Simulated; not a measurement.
# Si2Al2Sr2, PBE: a self-consistent calculation at fixed positions

Program: an electronic-structure code (development build), plane waves with its own PAW datasets. The cell is a crystal's, with a point defect. It was generated, and needn't be a real material.

## Input

Lengths are in Å, energies in eV and positions fractional. Keys for the starting density, mixing and convergence are left out.

```yaml
crystal:
  lattice:
    - [0.039156, 0.009246, 4.744479]
    - [4.002401, -0.033282, 0.033029]
    - [1.903975, 9.262172, -2.33753]
  atoms:
    - { symbol: Si, position: [0.391323, 0.650549, 0.745291] }
    - { symbol: Si, position: [0.67347, 0.360259, 0.277149] }
    - { symbol: Al, position: [0.435427, 0.070496, 0.854939] }
    - { symbol: Al, position: [0.569976, 0.965, 0.115636] }
    - { symbol: Sr, position: [0.002018, 0.536844, 0.012614] }
    - { symbol: Sr, position: [0.784154, 0.21793, 0.613104] }
kpoints:
  mp_grid: { grid: [4, 5, 2], shift: [0.5, 0.0, 0.0] }
magnetization:
  spin_polarized: false
scf:
  occupations: { method: fermi_dirac }
  lower_state_search: "off"
hamiltonian:
  pseudopotentials: { kind: paw }
  xc: pbe
basis:
  ecutwfc: 420
```

## Result

- Free energy: -9434.5320 eV per cell, -1572.4220 eV per atom (its zero depends on the PAW datasets)
- Energy extrapolated to zero smearing: -9434.4681 eV per cell
- Valence electrons: 34
- k-points at the start of the run: 20
- Spin: not polarised

Electrons near each atom are the smooth valence density's integral over a sphere (radii in Å: Si 1.40, Al 1.40, Sr 1.40). The spheres may overlap, only waves up to 11 Å⁻¹ are summed, and the values aren't ionic charges.

| Atom | Electrons |
|---|---|
| Si 1 | 3.50 |
| Si 2 | 3.09 |
| Al 3 | 2.54 |
| Al 4 | 2.22 |
| Sr 5 | 8.09 |
| Sr 6 | 8.03 |

Long-wave Fourier components of the smooth valence density, as its integral over the cell times exp(-iG·r), in electrons:

| h k l | d, Å | Re | Im |
|---|---|---|---|
| 0 0 1 | 9.282 | 4.96 | 5.50 |
| 0 0 2 | 4.641 | 2.77 | -7.04 |
| 1 0 0 | 4.601 | 2.39 | 7.10 |
| 1 0 -1 | 4.592 | 3.78 | -4.58 |
| 0 1 0 | 3.925 | -4.85 | -4.59 |
| 0 1 1 | 3.898 | -3.62 | 7.22 |
| 1 0 1 | 3.772 | 3.36 | -4.91 |
| 1 0 -2 | 3.757 | 2.40 | 2.86 |
| 0 1 -1 | 3.386 | -6.14 | 4.00 |
| 0 1 2 | 3.335 | -7.20 | -0.17 |
| 0 0 3 | 3.094 | 7.17 | 2.33 |
| 1 1 0 | 3.084 | 1.39 | 0.64 |
| 1 -1 -1 | 3.034 | 1.27 | -0.20 |
| 1 1 -1 | 2.936 | -8.95 | -1.95 |

This state isn't known to be the ground state.
